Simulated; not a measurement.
# NaRhRb2F6, PBE: a self-consistent calculation at fixed positions

Program: an electronic-structure code (development build), plane waves with its own PAW datasets. The cell is strained, with displaced atoms. It was generated, and needn't be a real material.

## Input

Lengths are in Å, energies in eV and positions fractional. Keys for the starting density, mixing and convergence are left out.

```yaml
crystal:
  lattice:
    - [-0.000981, 4.240628, 4.311894]
    - [4.266254, -0.000792, 4.311705]
    - [4.298146, 4.272332, -0.032684]
  atoms:
    - { symbol: Na, position: [0.495962, 0.469016, 0.502401] }
    - { symbol: Rh, position: [0.021192, 0.000724, 0.968347] }
    - { symbol: Rb, position: [0.273822, 0.22971, 0.245117] }
    - { symbol: Rb, position: [0.747889, 0.765687, 0.762665] }
    - { symbol: F, position: [0.786091, 0.229118, 0.194103] }
    - { symbol: F, position: [0.264248, 0.747693, 0.24285] }
    - { symbol: F, position: [0.247233, 0.746371, 0.768623] }
    - { symbol: F, position: [0.74076, 0.259172, 0.762953] }
    - { symbol: F, position: [0.217295, 0.253637, 0.770816] }
    - { symbol: F, position: [0.773449, 0.764282, 0.22299] }
kpoints:
  mp_grid: { grid: [4, 4, 4], shift: [0.5, 0.0, 0.0] }
magnetization:
  spin_polarized: false
scf:
  occupations: { method: fermi_dirac }
  lower_state_search: "off"
hamiltonian:
  pseudopotentials: { kind: paw }
  xc: pbe
basis:
  ecutwfc: 420
```

## Result

- Free energy: -19280.6669 eV per cell, -1928.0667 eV per atom (its zero depends on the PAW datasets)
- Energy extrapolated to zero smearing: -19280.6652 eV per cell
- Valence electrons: 86
- k-points at the start of the run: 32
- Spin: not polarised

Electrons near each atom are the smooth valence density's integral over a sphere (radii in Å: Na 1.40, Rh 1.40, Rb 1.40, F 0.96). The spheres may overlap, only waves up to 11 Å⁻¹ are summed, and the values aren't ionic charges.

| Atom | Electrons |
|---|---|
| Na 1 | 8.52 |
| Rh 2 | 16.43 |
| Rb 3 | 7.46 |
| Rb 4 | 7.46 |
| F 5 | 6.72 |
| F 6 | 6.66 |
| F 7 | 6.72 |
| F 8 | 6.67 |
| F 9 | 6.72 |
| F 10 | 6.67 |

Long-wave Fourier components of the smooth valence density, as its integral over the cell times exp(-iG·r), in electrons:

| h k l | d, Å | Re | Im |
|---|---|---|---|
| 0 0 1 | 4.989 | 12.3 | 3.16 |
| 1 0 0 | 4.940 | 7.82 | -2.04 |
| 0 1 0 | 4.940 | 8.35 | -1.43 |
| 1 1 1 | 4.939 | 8.35 | -0.45 |
| 1 1 0 | 4.328 | 21.3 | -0.01 |
| 0 1 1 | 4.282 | 21.7 | 0.68 |
| 1 0 1 | 4.257 | 21.2 | 3.22 |
| 1 0 -1 | 3.056 | 15.5 | -1.35 |
| 0 1 -1 | 3.046 | 14.4 | -0.02 |
| 1 2 1 | 3.033 | 14.4 | 0.75 |
| 1 1 2 | 3.030 | 15.1 | 1.99 |
| 2 1 1 | 3.023 | 14.7 | -0.07 |
| 1 -1 0 | 3.008 | 14.5 | -0.33 |
| 1 1 -1 | 2.616 | 2.95 | -4.82 |

This state isn't known to be the ground state.
